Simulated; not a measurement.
# OSCH3, r2SCAN: a self-consistent calculation at fixed positions

Program: an electronic-structure code (development build), plane waves with its own PAW datasets. The system is an isolated atom, molecule or cluster in a periodic box.

## Input

Lengths are in Å, energies in eV and positions fractional. Keys for the starting density, mixing and convergence are left out.

```yaml
crystal:
  lattice:
    - [10.769897, 0.0, 0.0]
    - [0.0, 11.516012, 0.0]
    - [0.0, 0.0, 10.25014]
  atoms:
    - { symbol: O, position: [0.535630435, 0.459086583, 0.5589182] }
    - { symbol: S, position: [0.526202929, 0.368170728, 0.428547648] }
    - { symbol: C, position: [0.518758268, 0.574427948, 0.512686662], spin: 1.0 }
    - { symbol: H, position: [0.405309782, 0.378181407, 0.411359887] }
    - { symbol: H, position: [0.533670967, 0.631829272, 0.588640113] }
    - { symbol: H, position: [0.594690218, 0.597743743, 0.446087275] }
kpoints:
  mp_grid: { grid: [1, 1, 1], shift: [0.0, 0.0, 0.0] }
magnetization:
  spin_polarized: true
scf:
  occupations: { method: fermi_dirac }
hamiltonian:
  pseudopotentials: { kind: paw }
  xc: r2scan
basis:
  ecutwfc: 500
```

## Result

- Free energy: -1770.0436 eV per cell, -295.0073 eV per atom (its zero depends on the PAW datasets)
- Energy extrapolated to zero smearing: -1770.0436 eV per cell
- Valence electrons: 19
- k-points at the start of the run: 1
- Spin: collinear
- Total spin moment of the cell: about 1.0 μB

Electrons near each atom are the smooth valence density's integral over a sphere (radii in Å: O 0.95, S 1.32, C 1.06, H 0.66). The spheres may overlap, only waves up to 11 Å⁻¹ are summed, and the values aren't ionic charges. The spin moments are the program's own, from other spheres that don't overlap.

| Atom | Electrons | Spin moment, μB |
|---|---|---|
| O 1 | 5.84 | 0.10 |
| S 2 | 5.80 | 0.00 |
| C 3 | 4.43 | 0.15 |
| H 4 | 0.80 | 0.00 |
| H 5 | 0.96 | 0.00 |
| H 6 | 0.87 | 0.01 |

Long-wave Fourier components of the smooth valence density, as its integral over the cell times exp(-iG·r), in electrons:

| h k l | d, Å | Re | Im |
|---|---|---|---|
| 0 1 0 | 11.516 | -15.1 | -3.37 |
| 1 0 0 | 10.770 | -17.6 | 2.90 |
| 0 0 1 | 10.250 | -16.7 | -0.26 |
| 1 1 0 | 7.866 | 14.1 | 0.68 |
| 1 -1 0 | 7.866 | 13.9 | -5.48 |
| 0 1 1 | 7.657 | 11.7 | 2.22 |
| 0 1 -1 | 7.657 | 15.1 | 3.15 |
| 1 0 1 | 7.425 | 15.3 | -2.50 |
| 1 0 -1 | 7.425 | 15.8 | -2.66 |
| 1 1 1 | 6.240 | -10.6 | 0.26 |
| 1 1 -1 | 6.240 | -14.3 | -0.88 |
| 1 -1 1 | 6.240 | -13.6 | 5.16 |
| 1 -1 -1 | 6.240 | -11.2 | 4.07 |
| 0 2 0 | 5.758 | 6.71 | 3.82 |

This state isn't known to be the ground state.
